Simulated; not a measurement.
# Dy3In2, a composed functional: a self-consistent calculation at fixed positions

Program: an electronic-structure code (development build), plane waves with its own PAW datasets. The cell is a known structure type with other elements put in, at an estimated volume. It was generated, and needn't be a real material.

## Input

Lengths are in Å, energies in eV and positions fractional. Keys for the starting density, mixing and convergence are left out.

```yaml
crystal:
  lattice:
    - [5.54504836, 0.0, 0.0]
    - [-2.77252418, 4.80215489, 0.0]
    - [-2.77252418, 1.60071796, 5.73813243]
  atoms:
    - { symbol: Dy, position: [0.0, 0.0, 0.0] }
    - { symbol: Dy, position: [0.399, 0.601, 0.197] }
    - { symbol: Dy, position: [0.601, 0.399, 0.803] }
    - { symbol: In, position: [0.7946, 0.2054, 0.3838] }
    - { symbol: In, position: [0.2054, 0.7946, 0.6162] }
kpoints:
  mp_grid: { grid: [4, 4, 3], shift: [0.5, 0.5, 0.0] }
magnetization:
  spin_polarized: false
scf:
  occupations: { method: methfessel_paxton, width: 0.0691 }
  lower_state_search: "off"
hamiltonian:
  pseudopotentials: { kind: paw }
  xc: { exchange: slater, correlation: pbe }
basis:
  ecutwfc: 420
```

## Result

- Free energy: -41735.2913 eV per cell, -8347.0583 eV per atom (its zero depends on the PAW datasets)
- Energy extrapolated to zero smearing: -41735.2743 eV per cell
- Valence electrons: 86
- k-points at the start of the run: 16
- Spin: not polarised

Electrons near each atom are the smooth valence density's integral over a sphere (radii in Å: Dy 1.40, In 1.40). The spheres may overlap, only waves up to 11 Å⁻¹ are summed, and the values aren't ionic charges.

| Atom | Electrons |
|---|---|
| Dy 1 | 17.87 |
| Dy 2 | 17.86 |
| Dy 3 | 17.86 |
| In 4 | 11.35 |
| In 5 | 11.35 |

Long-wave Fourier components of the smooth valence density, as its integral over the cell times exp(-iG·r), in electrons:

| h k l | d, Å | Re | Im |
|---|---|---|---|
| 0 0 1 | 5.738 | 12.1 | 0.00 |
| 0 1 0 | 4.625 | -4.16 | 0.00 |
| 1 0 0 | 4.625 | -4.16 | 0.00 |
| 1 -1 -1 | 4.625 | -4.16 | 0.00 |
| 0 1 1 | 4.194 | 8.09 | 0.00 |
| 1 0 -1 | 4.194 | 8.09 | 0.00 |
| 1 -1 0 | 4.194 | 8.08 | 0.00 |
| 0 1 -1 | 3.205 | -1.64 | 0.00 |
| 1 0 1 | 3.205 | -1.64 | 0.00 |
| 1 -1 -2 | 3.205 | -1.63 | 0.00 |
| 0 0 2 | 2.869 | -5.45 | 0.00 |
| 0 1 2 | 2.798 | 49.8 | 0.00 |
| 1 0 -2 | 2.798 | 49.8 | 0.00 |
| 1 -1 1 | 2.798 | 49.8 | 0.00 |

This state isn't known to be the ground state.
